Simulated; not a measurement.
# Ni2CaS2, a composed functional: a self-consistent calculation at fixed positions

Program: an electronic-structure code (development build), plane waves with its own PAW datasets. The cell is a known structure type with other elements put in, then strained and with its atoms displaced. It was generated, and needn't be a real material.

## Input

Lengths are in Å, energies in eV and positions fractional. Keys for the starting density, mixing and convergence are left out.

```yaml
crystal:
  lattice:
    - [1.927172, 3.322966, -0.058068]
    - [-1.88516, 3.29871, -0.060675]
    - [0.004317, -0.113501, 6.554803]
  atoms:
    - { symbol: Ni, position: [0.3497, 0.268378, 0.370358], spin: 2.0 }
    - { symbol: Ni, position: [0.654916, 0.644708, 0.593724], spin: -2.0 }
    - { symbol: Ca, position: [0.010211, 0.921851, 0.988161], spin: 0.0 }
    - { symbol: S, position: [0.349118, 0.324271, 0.710084], spin: 0.0 }
    - { symbol: S, position: [0.719092, 0.619668, 0.265825], spin: 0.0 }
kpoints:
  mp_grid: { grid: [5, 6, 3], shift: [0, 0, 0] }
magnetization:
  spin_polarized: true
scf:
  occupations: { method: gaussian, width: 0.0652 }
hamiltonian:
  pseudopotentials: { kind: paw }
  xc: { exchange: pbesol, correlation: pbesol, exx: { coeff: 0.101 } }
basis:
  ecutwfc: 420
```

## Result

- Free energy: -15192.0076 eV per cell, -3038.4015 eV per atom (its zero depends on the PAW datasets)
- Energy extrapolated to zero smearing: -15192.0075 eV per cell
- Valence electrons: 58
- k-points at the start of the run: 46
- Spin: collinear
- Total spin moment of the cell: about -2.0 μB

Electrons near each atom are the smooth valence density's integral over a sphere (radii in Å: Ni 1.38, Ca 1.40, S 1.32). The spheres may overlap, only waves up to 11 Å⁻¹ are summed, and the values aren't ionic charges. The spin moments are the program's own, from other spheres that don't overlap.

| Atom | Electrons | Spin moment, μB |
|---|---|---|
| Ni 1 | 18.00 | -0.79 |
| Ni 2 | 17.97 | -0.81 |
| Ca 3 | 8.49 | -0.01 |
| S 4 | 5.57 | -0.14 |
| S 5 | 5.65 | -0.13 |

Long-wave Fourier components of the smooth valence density, as its integral over the cell times exp(-iG·r), in electrons:

| h k l | d, Å | Re | Im |
|---|---|---|---|
| 0 0 1 | 6.552 | -18.8 | -2.40 |
| 1 0 0 | 3.322 | -12.7 | 0.35 |
| 1 1 0 | 3.309 | -12.3 | -1.28 |
| 0 1 0 | 3.285 | -8.58 | -0.68 |
| 0 0 2 | 3.276 | 4.91 | 1.08 |
| 1 1 -1 | 2.997 | 6.57 | 0.88 |
| 1 0 -1 | 2.982 | 27.4 | -2.84 |
| 0 1 -1 | 2.959 | 25.2 | 5.74 |
| 1 0 1 | 2.943 | 7.92 | -0.85 |
| 0 1 1 | 2.915 | 1.14 | 0.89 |
| 1 1 1 | 2.913 | 24.8 | 11.9 |
| 1 1 -2 | 2.370 | 22.5 | 1.69 |
| 1 0 -2 | 2.352 | -14.6 | 3.43 |
| 0 1 -2 | 2.342 | -16.5 | 0.45 |

This state isn't known to be the ground state.
